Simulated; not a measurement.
# CuSr15O16, PBE +U: a self-consistent calculation at fixed positions

Program: an electronic-structure code (development build), plane waves with its own PAW datasets. The cell is a crystal's, with a point defect. It was generated, and needn't be a real material.

## Input

Lengths are in Å, energies in eV and positions fractional. Keys for the starting density, mixing and convergence are left out.

```yaml
crystal:
  lattice:
    - [-5.16354176, 5.16354176, 5.16354176]
    - [5.16354176, -5.16354176, 5.16354176]
    - [5.16354176, 5.16354176, -5.16354176]
  atoms:
    - { symbol: Cu, position: [0.0, 0.0, 0.0], spin: 2.0 }
    - { symbol: Sr, position: [0.0, 0.25, 0.75] }
    - { symbol: Sr, position: [0.0, 0.5, 0.5] }
    - { symbol: Sr, position: [0.0, 0.75, 0.25] }
    - { symbol: Sr, position: [0.25, 0.0, 0.75] }
    - { symbol: Sr, position: [0.25, 0.25, 0.5] }
    - { symbol: Sr, position: [0.25, 0.5, 0.25] }
    - { symbol: Sr, position: [0.25, 0.75, 0.0] }
    - { symbol: Sr, position: [0.5, 0.0, 0.5] }
    - { symbol: Sr, position: [0.5, 0.25, 0.25] }
    - { symbol: Sr, position: [0.5, 0.5, 0.0] }
    - { symbol: Sr, position: [0.5, 0.75, 0.75] }
    - { symbol: Sr, position: [0.75, 0.0, 0.25] }
    - { symbol: Sr, position: [0.75, 0.25, 0.0] }
    - { symbol: Sr, position: [0.75, 0.5, 0.75] }
    - { symbol: Sr, position: [0.75, 0.75, 0.5] }
    - { symbol: O, position: [0.5, 0.5, 0.5] }
    - { symbol: O, position: [0.5, 0.75, 0.25] }
    - { symbol: O, position: [0.5, 0.0, 0.0] }
    - { symbol: O, position: [0.5, 0.25, 0.75] }
    - { symbol: O, position: [0.75, 0.5, 0.25] }
    - { symbol: O, position: [0.75, 0.75, 0.0] }
    - { symbol: O, position: [0.75, 0.0, 0.75] }
    - { symbol: O, position: [0.75, 0.25, 0.5] }
    - { symbol: O, position: [0.0, 0.5, 0.0] }
    - { symbol: O, position: [0.0, 0.75, 0.75] }
    - { symbol: O, position: [0.0, 0.0, 0.5] }
    - { symbol: O, position: [0.0, 0.25, 0.25] }
    - { symbol: O, position: [0.25, 0.5, 0.75] }
    - { symbol: O, position: [0.25, 0.75, 0.5] }
    - { symbol: O, position: [0.25, 0.0, 0.25] }
    - { symbol: O, position: [0.25, 0.25, 0.0] }
kpoints:
  mp_grid: { grid: [3, 3, 3], shift: [0.0, 0.0, 0.0] }
magnetization:
  spin_polarized: true
scf:
  occupations: { method: gaussian, width: 0.0748 }
hamiltonian:
  pseudopotentials: { kind: paw }
  xc: pbe
  hubbard:
    projectors: all-electron-ortho-atomic
    sites: [{ species: Cu, l: d, u_eff: 6.87 }]
basis:
  ecutwfc: 420
total_charge: 1
```

## Result

- Free energy: -68915.4829 eV per cell, -2153.6088 eV per atom (its zero depends on the PAW datasets)
- Energy extrapolated to zero smearing: -68915.4609 eV per cell
- Valence electrons: 264
- k-points at the start of the run: 14 (the crystal's symmetry wasn't imposed)
- Spin: collinear

Electrons near each atom are the smooth valence density's integral over a sphere (radii in Å: Cu 1.40, Sr 1.40, O 0.95). The spheres may overlap, only waves up to 11 Å⁻¹ are summed, and the values aren't ionic charges. The spin moments are the program's own, from other spheres that don't overlap.

| Atom | Electrons | Spin moment, μB |
|---|---|---|
| Cu 1 | 17.91 | 0.19 |
| Sr 2 | 8.12 | 0.00 |
| Sr 3 | 8.12 | 0.01 |
| Sr 4 | 8.12 | 0.00 |
| Sr 5 | 8.12 | 0.00 |
| Sr 6 | 8.12 | 0.00 |
| Sr 7 | 8.12 | 0.00 |
| Sr 8 | 8.12 | 0.00 |
| Sr 9 | 8.12 | 0.01 |
| Sr 10 | 8.12 | 0.00 |
| Sr 11 | 8.12 | 0.01 |
| Sr 12 | 8.12 | 0.00 |
| Sr 13 | 8.12 | 0.00 |
| Sr 14 | 8.12 | 0.00 |
| Sr 15 | 8.12 | 0.00 |
| Sr 16 | 8.12 | 0.00 |
| O 17 | 5.61 | 0.04 |
| O 18 | 5.61 | 0.04 |
| O 19 | 5.61 | 0.04 |
| O 20 | 5.61 | 0.04 |
| O 21 | 5.61 | 0.04 |
| O 22 | 5.55 | 0.22 |
| O 23 | 5.55 | 0.22 |
| O 24 | 5.61 | 0.04 |
| O 25 | 5.61 | 0.04 |
| O 26 | 5.55 | 0.22 |
| O 27 | 5.61 | 0.04 |
| O 28 | 5.55 | 0.22 |
| O 29 | 5.61 | 0.04 |
| O 30 | 5.61 | 0.04 |
| O 31 | 5.55 | 0.22 |
| O 32 | 5.55 | 0.22 |

Eigenvalues of the Hubbard occupation matrices (spin up; spin down):

- Cu 1 3d: 1.00 1.00 1.00 1.00 1.00; 0.92 0.92 1.00 1.00 1.00

Long-wave Fourier components of the smooth valence density, as its integral over the cell times exp(-iG·r), in electrons:

| h k l | d, Å | Re | Im |
|---|---|---|---|
| 0 0 1 | 7.302 | 9.51 | 0.00 |
| 0 1 0 | 7.302 | 9.51 | 0.00 |
| 0 1 -1 | 7.302 | 9.51 | 0.00 |
| 1 0 0 | 7.302 | 9.51 | 0.00 |
| 1 0 -1 | 7.302 | 9.51 | 0.00 |
| 1 -1 0 | 7.302 | 9.51 | 0.00 |
| 1 1 -1 | 5.163 | 9.67 | 0.00 |
| 1 -1 1 | 5.163 | 9.67 | 0.00 |
| 1 -1 -1 | 5.163 | 9.67 | 0.00 |
| 0 1 1 | 4.216 | 10.0 | 0.00 |
| 0 1 -2 | 4.216 | 10.0 | 0.00 |
| 0 2 -1 | 4.216 | 10.0 | 0.00 |
| 1 0 1 | 4.216 | 10.0 | 0.00 |
| 1 0 -2 | 4.216 | 10.0 | 0.00 |

This state isn't known to be the ground state.
